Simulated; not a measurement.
# Cl8Zn4, r2SCAN: a self-consistent calculation at fixed positions

Program: an electronic-structure code (development build), plane waves with its own PAW datasets. The cell is disordered. It was generated, and needn't be a real material. It carries a charge of +2 e.

## Input

Lengths are in Å, energies in eV and positions fractional. Keys for the starting density, mixing and convergence are left out.

```yaml
crystal:
  lattice:
    - [7.030707, -0.976266, 0.510759]
    - [1.730224, 5.416952, -0.007797]
    - [1.24253, 0.449489, 8.561272]
  atoms:
    - { symbol: Cl, position: [0.669221, 0.496868, 0.276749] }
    - { symbol: Cl, position: [0.859389, 0.061821, 0.728509] }
    - { symbol: Cl, position: [0.95363, 0.355874, 0.959611] }
    - { symbol: Cl, position: [0.250053, 0.472447, 0.12008] }
    - { symbol: Zn, position: [0.376461, 0.197888, 0.762128] }
    - { symbol: Zn, position: [0.440839, 0.018446, 0.296317] }
    - { symbol: Zn, position: [0.588322, 0.737238, 0.947065] }
    - { symbol: Zn, position: [0.242641, 0.552494, 0.472071] }
    - { symbol: Cl, position: [0.195664, 0.727963, 0.812811] }
    - { symbol: Cl, position: [0.885155, 0.888749, 0.125044] }
    - { symbol: Cl, position: [0.986177, 0.140447, 0.376138] }
    - { symbol: Cl, position: [0.797954, 0.571063, 0.61067] }
kpoints:
  mp_grid: { grid: [3, 3, 2], shift: [0.5, 0.5, 0.5] }
magnetization:
  spin_polarized: false
scf:
  occupations: { method: fermi_dirac, width: 0.0118 }
  lower_state_search: "off"
hamiltonian:
  pseudopotentials: { kind: paw }
  xc: r2scan
total_charge: 2
basis:
  ecutwfc: 500
```

## Result

- Free energy: -21970.3092 eV per cell, -1830.8591 eV per atom (its zero depends on the PAW datasets)
- Energy extrapolated to zero smearing: -21970.3050 eV per cell
- Valence electrons: 102
- k-points at the start of the run: 9
- Spin: not polarised

Electrons near each atom are the smooth valence density's integral over a sphere (radii in Å: Cl 1.28, Zn 1.40). The spheres may overlap, only waves up to 11 Å⁻¹ are summed, and the values aren't ionic charges.

| Atom | Electrons |
|---|---|
| Cl 1 | 5.91 |
| Cl 2 | 5.85 |
| Cl 3 | 5.87 |
| Cl 4 | 5.96 |
| Zn 5 | 10.46 |
| Zn 6 | 10.39 |
| Zn 7 | 10.38 |
| Zn 8 | 10.39 |
| Cl 9 | 5.93 |
| Cl 10 | 5.87 |
| Cl 11 | 5.88 |
| Cl 12 | 5.90 |

Long-wave Fourier components of the smooth valence density, as the integral over the cell of the density times exp(-iG·r), in electrons:

| h k l | d, Å | Re | Im |
|---|---|---|---|
| 0 0 1 | 8.463 | 3.63 | 0.34 |
| 1 0 0 | 6.880 | -4.99 | -6.13 |
| 1 0 1 | 5.930 | -2.17 | 10.3 |
| 0 1 0 | 5.594 | -4.67 | 2.35 |
| 1 0 -1 | 4.895 | -3.63 | 5.48 |
| 0 1 1 | 4.799 | 4.13 | 5.94 |
| 1 1 0 | 4.713 | -10.1 | 0.94 |
| 0 1 -1 | 4.545 | 1.92 | 7.80 |
| 1 1 1 | 4.479 | -8.96 | -7.53 |
| 0 0 2 | 4.231 | -8.38 | 12.3 |
| 1 -1 0 | 4.045 | 2.17 | 9.57 |
| 1 0 2 | 3.963 | 18.0 | -6.92 |
| 1 1 -1 | 3.831 | -2.62 | -6.32 |
| 1 -1 1 | 3.755 | 10.5 | 8.61 |

This state isn't known to be the ground state.
